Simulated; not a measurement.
# PHg, HSE06: a self-consistent calculation at fixed positions

Program: an electronic-structure code (development build), plane waves with its own PAW datasets. The cell is a known structure type with other elements put in, at an estimated volume. It was generated, and needn't be a real material.

## Input

Lengths are in Å, energies in eV and positions fractional. Keys for the starting density, mixing and convergence are left out.

```yaml
crystal:
  lattice:
    - [3.374125, 0.0, 0.0]
    - [0.0, 3.374125, 0.0]
    - [0.0, 0.0, 3.374125]
  atoms:
    - { symbol: P, position: [0.0, 0.0, 0.0] }
    - { symbol: Hg, position: [0.5, 0.5, 0.5] }
kpoints:
  mp_grid: { grid: [3, 3, 3], shift: [0, 0, 0] }
magnetization:
  spin_polarized: false
scf:
  occupations: { method: fermi_dirac, width: 0.0469 }
hamiltonian:
  pseudopotentials: { kind: paw }
  xc: hse06
basis:
  ecutwfc: 420
```

## Result

The hybrid ran on the mesh above. Its free energy and density were then corrected to a 5×5×5 mesh, by adding the change that a PBE run showed between the two meshes.

- Free energy: -14571.1104 eV per cell, -7285.5552 eV per atom (its zero depends on the PAW datasets)
- Valence electrons: 25
- k-points at the start of the run: 4
- Spin: not polarised

Electrons near each atom are the smooth valence density's integral over a sphere (radii in Å: P 1.39, Hg 1.40). The spheres may overlap, only waves up to 11 Å⁻¹ are summed, and the values aren't ionic charges.

| Atom | Electrons |
|---|---|
| P 1 | 4.16 |
| Hg 2 | 18.52 |

Long-wave Fourier components of the smooth valence density, as its integral over the cell times exp(-iG·r), in electrons:

| h k l | d, Å | Re | Im |
|---|---|---|---|
| 0 0 1 | 3.374 | -11.5 | 0.00 |
| 0 1 0 | 3.374 | -11.5 | 0.00 |
| 1 0 0 | 3.374 | -11.5 | 0.00 |
| 0 1 1 | 2.386 | 10.8 | 0.00 |
| 0 1 -1 | 2.386 | 10.8 | 0.00 |
| 1 0 1 | 2.386 | 10.8 | 0.00 |
| 1 0 -1 | 2.386 | 10.8 | 0.00 |
| 1 1 0 | 2.386 | 10.8 | 0.00 |
| 1 -1 0 | 2.386 | 10.8 | 0.00 |
| 1 1 1 | 1.948 | -7.24 | 0.00 |
| 1 1 -1 | 1.948 | -7.24 | 0.00 |
| 1 -1 1 | 1.948 | -7.24 | 0.00 |
| 1 -1 -1 | 1.948 | -7.24 | 0.00 |
| 0 0 2 | 1.687 | 5.63 | 0.00 |

This state isn't known to be the ground state.
